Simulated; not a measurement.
# S2Ag2Cu2, revPBE: a self-consistent calculation at fixed positions

Program: an electronic-structure code (development build), plane waves with its own PAW datasets. The cell is a slab in vacuum. It was generated, and needn't be a real material.

## Input

Lengths are in Å, energies in eV and positions fractional. Keys for the starting density, mixing and convergence are left out.

```yaml
crystal:
  lattice:
    - [3.962683, 0.0, 0.0]
    - [0.00847, -8.115749, 0.0]
    - [0.0, 0.0, 19.62339923]
  atoms:
    - { symbol: S, position: [0.981581, 0.246038, 0.49769809] }
    - { symbol: S, position: [0.397615, 0.752603, 0.56684365] }
    - { symbol: Ag, position: [0.692695, 0.002642, 0.53375061] }
    - { symbol: Ag, position: [0.680861, 0.497259, 0.52765612] }
    - { symbol: Cu, position: [0.487384, 0.252387, 0.43315635] }
    - { symbol: Cu, position: [0.35954, 0.749852, 0.4484496] }
kpoints:
  mp_grid: { grid: [5, 3, 1], shift: [0.0, 0.5, 0.0] }
magnetization:
  spin_polarized: false
scf:
  occupations: { method: fermi_dirac }
  lower_state_search: "off"
hamiltonian:
  pseudopotentials: { kind: paw }
  xc: revpbe
efield:
  axis: 3
  dipole_correction: true
basis:
  ecutwfc: 420
```

## Result

- Free energy: -30257.3038 eV per cell, -5042.8840 eV per atom (its zero depends on the PAW datasets)
- Energy extrapolated to zero smearing: -30257.2849 eV per cell
- Valence electrons: 88
- k-points at the start of the run: 8
- Spin: not polarised

Electrons near each atom are the smooth valence density's integral over a sphere (radii in Å: S 1.32, Ag 1.40, Cu 1.40). The spheres may overlap, only waves up to 11 Å⁻¹ are summed, and the values aren't ionic charges.

| Atom | Electrons |
|---|---|
| S 1 | 5.38 |
| S 2 | 5.23 |
| Ag 3 | 18.03 |
| Ag 4 | 17.99 |
| Cu 5 | 18.27 |
| Cu 6 | 18.10 |

Long-wave Fourier components of the smooth valence density, as its integral over the cell times exp(-iG·r), in electrons:

| h k l | d, Å | Re | Im |
|---|---|---|---|
| 0 0 1 | 19.623 | -83.3 | -4.08 |
| 0 0 2 | 9.812 | 70.1 | 7.09 |
| 0 1 0 | 8.116 | -0.07 | -0.59 |
| 0 1 1 | 7.500 | -3.64 | 1.21 |
| 0 1 -1 | 7.500 | 4.01 | -0.40 |
| 0 0 3 | 6.541 | -51.1 | -8.17 |
| 0 1 2 | 6.254 | 5.78 | -1.35 |
| 0 1 -2 | 6.254 | -6.79 | 1.60 |
| 0 1 3 | 5.093 | -5.54 | 1.03 |
| 0 1 -3 | 5.093 | 7.48 | -2.75 |
| 0 0 4 | 4.906 | 30.0 | 6.82 |
| 0 1 4 | 4.198 | 2.92 | -0.42 |
| 0 1 -4 | 4.198 | -5.92 | 3.57 |
| 0 2 0 | 4.058 | -10.1 | 0.40 |

This state isn't known to be the ground state.
